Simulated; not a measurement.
# Ta2I4O2, r2SCAN: a self-consistent calculation at fixed positions

Program: an electronic-structure code (development build), plane waves with its own PAW datasets. The cell matches entry 2004011 of the Crystallography Open Database, at 0.986 times its volume per atom.

## Input

Lengths are in Å, energies in eV and positions fractional. Keys for the starting density, mixing and convergence are left out.

```yaml
crystal:
  lattice:
    - [0.0, 3.844278, 0.0]
    - [7.615806, -1.922139, 0.0]
    - [1.965898, 0.0, -7.166441]
  atoms:
    - { symbol: Ta, position: [0.00031, 0.00062, 0.7074] }
    - { symbol: Ta, position: [0.99969, 0.99938, 0.2926] }
    - { symbol: I, position: [0.12782, 0.25564, 0.9322] }
    - { symbol: I, position: [0.87218, 0.74436, 0.0678] }
    - { symbol: I, position: [0.15473, 0.30946, 0.4143] }
    - { symbol: I, position: [0.84527, 0.69054, 0.5857] }
    - { symbol: O, position: [0.4977, 0.9954, 0.707] }
    - { symbol: O, position: [0.5023, 0.0046, 0.293] }
kpoints:
  mp_grid: { grid: [5, 3, 3], shift: [0.5, 0.0, 0.5] }
magnetization:
  spin_polarized: false
scf:
  occupations: { method: fermi_dirac }
  lower_state_search: "off"
hamiltonian:
  pseudopotentials: { kind: paw }
  xc: r2scan
basis:
  ecutwfc: 500
```

## Result

- Free energy: -51144.3232 eV per cell, -6393.0404 eV per atom (its zero depends on the PAW datasets)
- Energy extrapolated to zero smearing: -51144.3229 eV per cell
- Valence electrons: 106
- k-points at the start of the run: 23
- Spin: not polarised

Electrons near each atom are the smooth valence density's integral over a sphere (radii in Å: Ta 1.40, I 1.40, O 0.95). The spheres may overlap, only waves up to 11 Å⁻¹ are summed, and the values aren't ionic charges.

| Atom | Electrons |
|---|---|
| Ta 1 | 11.48 |
| Ta 2 | 11.48 |
| I 3 | 15.16 |
| I 4 | 15.16 |
| I 5 | 15.19 |
| I 6 | 15.19 |
| O 7 | 5.82 |
| O 8 | 5.82 |

Long-wave Fourier components of the smooth valence density, as the integral over the cell of the density times exp(-iG·r), in electrons:

| h k l | d, Å | Re | Im |
|---|---|---|---|
| 0 1 0 | 7.345 | 21.8 | 0.00 |
| 0 0 1 | 7.166 | -7.36 | 0.00 |
| 0 1 1 | 5.981 | -2.52 | 0.00 |
| 0 1 -1 | 4.561 | 1.54 | 0.00 |
| 1 0 0 | 3.719 | 35.8 | 0.00 |
| 1 -1 0 | 3.719 | 35.8 | 0.00 |
| 0 2 1 | 3.688 | -6.38 | 0.00 |
| 0 2 0 | 3.672 | -15.2 | 0.00 |
| 0 1 2 | 3.620 | 10.6 | 0.00 |
| 0 0 2 | 3.583 | 4.76 | 0.00 |
| 1 0 1 | 3.395 | -0.74 | 0.00 |
| 1 -1 -1 | 3.395 | -0.74 | 0.00 |
| 1 -1 1 | 3.214 | 4.39 | 0.00 |
| 1 0 -1 | 3.214 | 4.39 | 0.00 |

This state isn't known to be the ground state.
